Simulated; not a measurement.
# NaBr6YCs2F8Sc2Ba2, PBE: a self-consistent calculation at fixed positions

Program: an electronic-structure code (development build), plane waves with its own PAW datasets. The cell is a stack of two films. It was generated, and needn't be a real material.

## Input

Lengths are in Å, energies in eV and positions fractional. Keys for the starting density, mixing and convergence are left out.

```yaml
crystal:
  lattice:
    - [7.940689, 0.048064, 0.045118]
    - [0.549469, -7.667455, -0.076113]
    - [0.053846, 0.098799, 9.542536]
  atoms:
    - { symbol: Na, position: [0.278554, 0.046593, 0.464] }
    - { symbol: Br, position: [0.008667, 0.30745, 0.493169] }
    - { symbol: Br, position: [0.260747, 0.07448, 0.155501] }
    - { symbol: Br, position: [0.522871, 0.778487, 0.4501] }
    - { symbol: Br, position: [0.784972, 0.54273, 0.152045] }
    - { symbol: Br, position: [0.017847, 0.788783, 0.43488] }
    - { symbol: Br, position: [0.564303, 0.316098, 0.42321] }
    - { symbol: "Y", position: [0.773316, 0.558034, 0.472924] }
    - { symbol: Cs, position: [0.7182, 0.054665, 0.151451] }
    - { symbol: Cs, position: [0.312372, 0.585867, 0.140075] }
    - { symbol: F, position: [0.723626, 0.476524, 0.665114] }
    - { symbol: F, position: [0.93007, 0.759826, 0.846758] }
    - { symbol: F, position: [0.38742, 0.546826, 0.906797] }
    - { symbol: F, position: [0.137586, 0.090955, 0.828921] }
    - { symbol: Sc, position: [0.618965, 0.350883, 0.851376] }
    - { symbol: Sc, position: [0.022413, 0.985601, 0.708097] }
    - { symbol: Ba, position: [0.496189, 0.905032, 0.820128] }
    - { symbol: Ba, position: [0.076202, 0.446686, 0.759457] }
    - { symbol: F, position: [0.436851, 0.238302, 0.721706] }
    - { symbol: F, position: [0.258774, 0.771243, 0.696939] }
    - { symbol: F, position: [0.853001, 0.38405, 0.893334] }
    - { symbol: F, position: [0.768372, 0.081432, 0.729608] }
kpoints:
  mp_grid: { grid: [3, 3, 2], shift: [0.0, 0.5, 0.5] }
magnetization:
  spin_polarized: false
scf:
  occupations: { method: fermi_dirac, width: 0.0173 }
  lower_state_search: "off"
hamiltonian:
  pseudopotentials: { kind: paw }
  xc: pbe
basis:
  ecutwfc: 420
```

## Result

- Free energy: -56044.2900 eV per cell, -2547.4677 eV per atom (its zero depends on the PAW datasets)
- Energy extrapolated to zero smearing: -56044.2781 eV per cell
- Valence electrons: 178
- k-points at the start of the run: 9
- Spin: not polarised

Electrons near each atom are the smooth valence density's integral over a sphere (radii in Å: Na 1.40, Br 1.40, Y 1.40, Cs 1.40, F 0.96, Sc 1.40, Ba 1.40). The spheres may overlap, only waves up to 11 Å⁻¹ are summed, and the values aren't ionic charges.

| Atom | Electrons |
|---|---|
| Na 1 | 8.28 |
| Br 2 | 6.25 |
| Br 3 | 6.06 |
| Br 4 | 6.20 |
| Br 5 | 6.08 |
| Br 6 | 6.13 |
| Br 7 | 6.17 |
| Y 8 | 9.19 |
| Cs 9 | 6.69 |
| Cs 10 | 6.76 |
| F 11 | 6.77 |
| F 12 | 6.65 |
| F 13 | 6.71 |
| F 14 | 6.80 |
| Sc 15 | 9.65 |
| Sc 16 | 10.27 |
| Ba 17 | 7.33 |
| Ba 18 | 7.43 |
| F 19 | 6.68 |
| F 20 | 6.67 |
| F 21 | 6.78 |
| F 22 | 6.68 |

Long-wave Fourier components of the smooth valence density, as its integral over the cell times exp(-iG·r), in electrons:

| h k l | d, Å | Re | Im |
|---|---|---|---|
| 0 0 1 | 9.541 | -7.29 | 45.5 |
| 1 0 0 | 7.923 | 1.01 | 7.75 |
| 0 1 0 | 7.669 | -4.58 | -7.22 |
| 1 0 1 | 6.134 | -6.68 | 8.48 |
| 1 0 -1 | 6.058 | -3.98 | -9.94 |
| 0 1 -1 | 6.039 | -14.2 | -6.40 |
| 0 1 1 | 5.918 | 3.16 | -1.19 |
| 1 1 0 | 5.701 | 14.5 | -17.6 |
| 1 -1 0 | 5.338 | -3.21 | -28.3 |
| 1 1 -1 | 4.907 | 8.67 | -0.05 |
| 1 1 1 | 4.880 | 6.80 | 29.1 |
| 0 0 2 | 4.770 | -18.9 | 16.2 |
| 1 -1 1 | 4.705 | 2.98 | 13.3 |
| 1 -1 -1 | 4.614 | -8.66 | 16.9 |

This state isn't known to be the ground state.
